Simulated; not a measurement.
# S2FTb2, r2SCAN50: a self-consistent calculation at fixed positions

Program: an electronic-structure code (development build), plane waves with its own PAW datasets. The cell is a crystal's, with a point defect. It was generated, and needn't be a real material.

## Input

Lengths are in Å, energies in eV and positions fractional. Keys for the starting density, mixing and convergence are left out.

```yaml
crystal:
  lattice:
    - [3.777471, -0.050399, -0.051009]
    - [-0.050399, 3.756331, -0.034956]
    - [-0.091551, -0.06274, 6.861693]
  atoms:
    - { symbol: S, position: [0.270751, 0.224398, 0.651074] }
    - { symbol: S, position: [0.749808, 0.764899, 0.355456] }
    - { symbol: F, position: [0.749675, 0.23764, 0.989858] }
    - { symbol: Tb, position: [0.250801, 0.243912, 0.228819], spin: 6.0 }
    - { symbol: Tb, position: [0.78474, 0.744867, 0.765649], spin: 6.0 }
kpoints:
  mp_grid: { grid: [3, 3, 2], shift: [0, 0, 0] }
magnetization:
  spin_polarized: true
scf:
  occupations: { method: gaussian, width: 0.0113 }
hamiltonian:
  pseudopotentials: { kind: paw }
  xc: r2scan50
basis:
  ecutwfc: 500
```

## Result

The hybrid ran on the mesh above. Its free energy and density were then corrected to a 5×5×3 mesh, by adding the change that an r2SCAN run showed between the two meshes.

- Free energy: -22534.7964 eV per cell, -4506.9593 eV per atom (its zero depends on the PAW datasets)
- Valence electrons: 57
- k-points at the start of the run: 10
- Spin: collinear
- Total spin moment of the cell: about 12.8 μB

Electrons near each atom are the smooth valence density's integral over a sphere (radii in Å: S 1.32, F 0.96, Tb 1.40). The spheres may overlap, only waves up to 11 Å⁻¹ are summed, and the values aren't ionic charges. The spin moments are the program's own, from other spheres that don't overlap.

| Atom | Electrons | Spin moment, μB |
|---|---|---|
| S 1 | 5.53 | -0.03 |
| S 2 | 5.52 | -0.04 |
| F 3 | 6.80 | 0.02 |
| Tb 4 | 16.56 | 6.09 |
| Tb 5 | 16.59 | 6.05 |

Long-wave Fourier components of the smooth valence density, as its integral over the cell times exp(-iG·r), in electrons:

| h k l | d, Å | Re | Im |
|---|---|---|---|
| 0 0 1 | 6.859 | 4.26 | 0.63 |
| 1 0 0 | 3.775 | 2.32 | 5.70 |
| 0 1 0 | 3.755 | 1.48 | -5.92 |
| 0 0 2 | 3.429 | -20.6 | -0.04 |
| 1 0 -1 | 3.346 | 20.0 | 2.77 |
| 0 1 -1 | 3.320 | 19.0 | -5.59 |
| 1 0 1 | 3.270 | -18.8 | 7.47 |
| 0 1 1 | 3.268 | -18.8 | -6.84 |
| 1 -1 0 | 2.699 | 19.7 | -3.08 |
| 1 1 0 | 2.627 | -19.2 | 2.08 |
| 1 0 -2 | 2.574 | 6.93 | 4.54 |
| 0 1 -2 | 2.557 | 7.75 | -4.73 |
| 1 -1 -1 | 2.517 | -7.45 | 0.84 |
| 0 1 2 | 2.509 | -7.14 | -5.13 |

A later search on this cell and these settings reached a lower state, so the state above isn't the ground state. A hybrid can settle in a wrong state on a partly filled d or f shell, so these values are doubtful.
